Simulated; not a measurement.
# NiGaFe2NaHF2, r2SCAN: a self-consistent calculation at fixed positions

Program: an electronic-structure code (development build), plane waves with its own PAW datasets. The cell is a stack of two films. It was generated, and needn't be a real material.

## Input

Lengths are in Å, energies in eV and positions fractional. Keys for the starting density, mixing and convergence are left out.

```yaml
crystal:
  lattice:
    - [3.77449, -0.009135, -0.05021]
    - [-0.014417, 6.033957, 0.006587]
    - [-0.060704, 0.005049, 4.519819]
  atoms:
    - { symbol: Ni, position: [0.518076, 0.025259, 0.22969] }
    - { symbol: Ga, position: [0.489162, 0.51751, 0.22502] }
    - { symbol: Fe, position: [0.979239, 0.782916, 0.23371] }
    - { symbol: Fe, position: [0.99675, 0.277711, 0.217042] }
    - { symbol: Na, position: [0.282122, 0.851666, 0.572844] }
    - { symbol: H, position: [0.289552, 0.354026, 0.582486] }
    - { symbol: F, position: [0.795828, 0.88892, 0.891581] }
    - { symbol: F, position: [0.289414, 0.515289, 0.76928] }
kpoints:
  mp_grid: { grid: [5, 3, 4], shift: [0.5, 0.0, 0.0] }
magnetization:
  spin_polarized: false
scf:
  occupations: { method: fermi_dirac }
  lower_state_search: "off"
hamiltonian:
  pseudopotentials: { kind: paw }
  xc: r2scan
basis:
  ecutwfc: 500
```

## Result

- Free energy: -21721.7144 eV per cell, -2715.2143 eV per atom (its zero depends on the PAW datasets)
- Energy extrapolated to zero smearing: -21721.5448 eV per cell
- Valence electrons: 87
- k-points at the start of the run: 31
- Spin: not polarised

Electrons near each atom are the smooth valence density's integral over a sphere (radii in Å: Ni 1.38, Ga 1.40, Fe 1.40, Na 1.40, H 0.66, F 0.96). The spheres may overlap, only waves up to 11 Å⁻¹ are summed, and the values aren't ionic charges.

| Atom | Electrons |
|---|---|
| Ni 1 | 17.80 |
| Ga 2 | 12.30 |
| Fe 3 | 16.33 |
| Fe 4 | 15.53 |
| Na 5 | 9.32 |
| H 6 | 0.57 |
| F 7 | 6.78 |
| F 8 | 6.73 |

Long-wave Fourier components of the smooth valence density, as its integral over the cell times exp(-iG·r), in electrons:

| h k l | d, Å | Re | Im |
|---|---|---|---|
| 0 1 0 | 6.034 | 8.12 | 9.24 |
| 0 0 1 | 4.519 | 5.85 | -39.4 |
| 1 0 0 | 3.773 | -0.87 | -4.87 |
| 0 1 1 | 3.620 | -6.90 | -9.34 |
| 0 1 -1 | 3.613 | 5.68 | 3.38 |
| 1 -1 0 | 3.206 | -3.25 | 7.37 |
| 1 1 0 | 3.192 | -1.37 | 9.25 |
| 0 2 0 | 3.017 | 4.85 | 13.4 |
| 1 0 -1 | 2.935 | -4.84 | 11.0 |
| 1 0 1 | 2.859 | 10.0 | 8.70 |
| 1 -1 -1 | 2.645 | 12.2 | 1.94 |
| 1 1 -1 | 2.634 | -2.74 | 0.54 |
| 1 -1 1 | 2.586 | 2.96 | 9.99 |
| 1 1 1 | 2.581 | -7.61 | 14.0 |

This state isn't known to be the ground state.
